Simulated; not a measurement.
# Ni2Ta, a composed functional: a self-consistent calculation at fixed positions

Program: an electronic-structure code (development build), plane waves with its own PAW datasets. The cell is strained, with displaced atoms. It was generated, and needn't be a real material.

## Input

Lengths are in Å, energies in eV and positions fractional. Keys for the starting density, mixing and convergence are left out.

```yaml
crystal:
  lattice:
    - [-0.045423, 3.226148, 0.10292]
    - [3.179723, -0.045423, 0.017529]
    - [1.5451, 1.460899, -3.907346]
  atoms:
    - { symbol: Ni, position: [0.310935, 0.319925, 0.323252] }
    - { symbol: Ni, position: [0.676124, 0.702905, 0.609465] }
    - { symbol: Ta, position: [0.994024, 0.983833, 0.951868] }
kpoints:
  mp_grid: { grid: [4, 4, 3], shift: [0, 0, 0] }
magnetization:
  spin_polarized: false
scf:
  occupations: { method: gaussian, width: 0.0125 }
hamiltonian:
  pseudopotentials: { kind: paw }
  xc: { preset: r2scan0, exx: 0.357 }
basis:
  ecutwfc: 500
```

## Result

The hybrid ran on the mesh above. Its free energy and density were then corrected to a 6×6×5 mesh, by adding the change that an r2SCAN run showed between the two meshes.

- Free energy: -21620.3885 eV per cell, -7206.7962 eV per atom (its zero depends on the PAW datasets)
- Valence electrons: 49
- k-points at the start of the run: 26
- Spin: not polarised

Electrons near each atom are the smooth valence density's integral over a sphere (radii in Å: Ni 1.38, Ta 1.40). The spheres may overlap, only waves up to 11 Å⁻¹ are summed, and the values aren't ionic charges.

| Atom | Electrons |
|---|---|
| Ni 1 | 18.04 |
| Ni 2 | 18.09 |
| Ta 3 | 11.06 |

Long-wave Fourier components of the smooth valence density, as the integral over the cell of the density times exp(-iG·r), in electrons:

| h k l | d, Å | Re | Im |
|---|---|---|---|
| 0 0 1 | 3.961 | -10.5 | -1.47 |
| 1 0 0 | 3.053 | -4.82 | -0.23 |
| 0 1 0 | 2.963 | -3.51 | 1.35 |
| 0 1 1 | 2.937 | -7.93 | 0.56 |
| 1 0 1 | 2.918 | -6.21 | -1.02 |
| 1 -1 0 | 2.296 | 27.6 | 2.35 |
| 1 1 1 | 2.230 | 26.2 | 5.85 |
| 1 0 -1 | 2.110 | 24.6 | -4.58 |
| 0 1 -1 | 2.044 | 23.0 | -6.39 |
| 1 -1 -1 | 2.019 | -8.90 | -0.05 |
| 0 1 2 | 2.019 | 22.3 | 9.41 |
| 1 1 0 | 1.989 | -11.3 | 0.93 |
| 0 0 2 | 1.981 | -1.69 | -0.09 |
| 1 0 2 | 1.980 | 20.9 | 11.1 |

This state isn't known to be the ground state. Spin polarisation was switched off, and a magnetic state may lie much lower.
